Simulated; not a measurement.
# O3SrCu, r2SCAN0: a self-consistent calculation at fixed positions

Program: an electronic-structure code (development build), plane waves with its own PAW datasets. The cell is a known structure type with other elements put in, at an estimated volume. It was generated, and needn't be a real material.

## Input

Lengths are in Å, energies in eV and positions fractional. Keys for the starting density, mixing and convergence are left out.

```yaml
crystal:
  lattice:
    - [3.94039236, 0.0, 0.0]
    - [0.0, 3.94039236, 0.0]
    - [0.0, 0.0, 3.94039236]
  atoms:
    - { symbol: O, position: [0.5, 0.0, 0.0] }
    - { symbol: O, position: [0.0, 0.5, 0.0] }
    - { symbol: O, position: [0.0, 0.0, 0.5] }
    - { symbol: Sr, position: [0.5, 0.5, 0.5] }
    - { symbol: Cu, position: [0.0, 0.0, 0.0], spin: 1.0 }
kpoints:
  mp_grid: { grid: [5, 5, 5], shift: [0, 0, 0] }
magnetization:
  spin_polarized: true
scf:
  occupations: { method: fermi_dirac }
hamiltonian:
  pseudopotentials: { kind: paw }
  xc: r2scan0
basis:
  ecutwfc: 500
```

## Result

- Free energy: -11886.6185 eV per cell, -2377.3237 eV per atom (its zero depends on the PAW datasets)
- Energy extrapolated to zero smearing: -11886.6164 eV per cell
- Valence electrons: 47
- k-points at the start of the run: 10
- Spin: collinear, with every site's spin moment under 0.01 μB

Electrons near each atom are the smooth valence density's integral over a sphere (radii in Å: O 0.95, Sr 1.40, Cu 1.40). The spheres may overlap, only waves up to 11 Å⁻¹ are summed, and the values aren't ionic charges.

| Atom | Electrons |
|---|---|
| O 1 | 5.59 |
| O 2 | 5.59 |
| O 3 | 5.59 |
| Sr 4 | 7.98 |
| Cu 5 | 19.18 |

Long-wave Fourier components of the smooth valence density, as its integral over the cell times exp(-iG·r), in electrons:

| h k l | d, Å | Re | Im |
|---|---|---|---|
| 0 0 1 | 3.940 | 14.8 | 0.00 |
| 0 1 0 | 3.940 | 14.8 | 0.00 |
| 1 0 0 | 3.940 | 14.8 | 0.00 |
| 0 1 1 | 2.786 | 13.7 | 0.00 |
| 0 1 -1 | 2.786 | 13.7 | 0.00 |
| 1 0 1 | 2.786 | 13.7 | 0.00 |
| 1 0 -1 | 2.786 | 13.7 | 0.00 |
| 1 1 0 | 2.786 | 13.7 | 0.00 |
| 1 -1 0 | 2.786 | 13.7 | 0.00 |
| 1 1 1 | 2.275 | -1.22 | 0.00 |
| 1 1 -1 | 2.275 | -1.22 | 0.00 |
| 1 -1 1 | 2.275 | -1.22 | 0.00 |
| 1 -1 -1 | 2.275 | -1.22 | 0.00 |
| 0 0 2 | 1.970 | 22.2 | 0.00 |

This state isn't known to be the ground state.
